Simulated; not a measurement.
# Ag6Te4Rb2, PBE: a self-consistent calculation at fixed positions

Program: an electronic-structure code (development build), plane waves with its own PAW datasets. The cell is strained, with displaced atoms. It was generated, and needn't be a real material.

## Input

Lengths are in Å, energies in eV and positions fractional. Keys for the starting density, mixing and convergence are left out.

```yaml
crystal:
  lattice:
    - [0.028904, 4.571365, -0.043223]
    - [8.703055, -2.23076, -0.032542]
    - [3.616311, 0.101412, -8.424861]
  atoms:
    - { symbol: Ag, position: [0.737228, 0.355519, 0.551466] }
    - { symbol: Ag, position: [0.285072, 0.622375, 0.450857] }
    - { symbol: Te, position: [0.492113, 0.058694, 0.746052] }
    - { symbol: Te, position: [0.487242, 0.944272, 0.210238] }
    - { symbol: Te, position: [0.250467, 0.46546, 0.270263] }
    - { symbol: Te, position: [0.845467, 0.600073, 0.70899] }
    - { symbol: Ag, position: [0.100937, 0.160996, 0.545866] }
    - { symbol: Ag, position: [0.949712, 0.831826, 0.438153] }
    - { symbol: Rb, position: [0.117762, 0.270484, 0.953607] }
    - { symbol: Rb, position: [0.873985, 0.805058, 0.006242] }
    - { symbol: Ag, position: [0.581131, 0.146427, 0.371964] }
    - { symbol: Ag, position: [0.354462, 0.839845, 0.607311] }
kpoints:
  mp_grid: { grid: [4, 3, 2], shift: [0.0, 0.5, 0.0] }
magnetization:
  spin_polarized: false
scf:
  occupations: { method: fermi_dirac }
  lower_state_search: "off"
hamiltonian:
  pseudopotentials: { kind: paw }
  xc: pbe
basis:
  ecutwfc: 420
```

## Result

- Free energy: -80000.0948 eV per cell, -6666.6746 eV per atom (its zero depends on the PAW datasets)
- Energy extrapolated to zero smearing: -80000.0924 eV per cell
- Valence electrons: 196
- k-points at the start of the run: 14
- Spin: not polarised

Electrons near each atom are the smooth valence density's integral over a sphere (radii in Å: Ag 1.40, Te 1.40, Rb 1.40). The spheres may overlap, only waves up to 11 Å⁻¹ are summed, and the values aren't ionic charges.

| Atom | Electrons |
|---|---|
| Ag 1 | 18.12 |
| Ag 2 | 18.19 |
| Te 3 | 14.28 |
| Te 4 | 14.18 |
| Te 5 | 14.14 |
| Te 6 | 14.24 |
| Ag 7 | 18.13 |
| Ag 8 | 18.25 |
| Rb 9 | 7.46 |
| Rb 10 | 7.49 |
| Ag 11 | 18.04 |
| Ag 12 | 18.27 |

Long-wave Fourier components of the smooth valence density, as its integral over the cell times exp(-iG·r), in electrons:

| h k l | d, Å | Re | Im |
|---|---|---|---|
| 0 0 1 | 8.401 | -81.1 | -1.18 |
| 0 1 0 | 7.989 | 17.7 | 4.46 |
| 0 1 1 | 7.471 | 0.03 | -0.13 |
| 0 1 -1 | 4.894 | -0.02 | -1.16 |
| 0 1 2 | 4.541 | 1.88 | -4.72 |
| 1 0 0 | 4.399 | -9.27 | -12.2 |
| 1 -1 0 | 4.389 | -34.3 | -6.39 |
| 0 2 1 | 4.344 | 26.3 | 0.42 |
| 0 0 2 | 4.201 | 17.0 | -4.13 |
| 1 0 1 | 4.120 | -12.9 | 17.0 |
| 1 -1 -1 | 4.046 | -4.72 | 11.0 |
| 0 2 0 | 3.995 | -5.68 | -3.50 |
| 1 -1 1 | 3.752 | 44.1 | 6.70 |
| 0 2 2 | 3.736 | -27.0 | 7.72 |

This state isn't known to be the ground state.
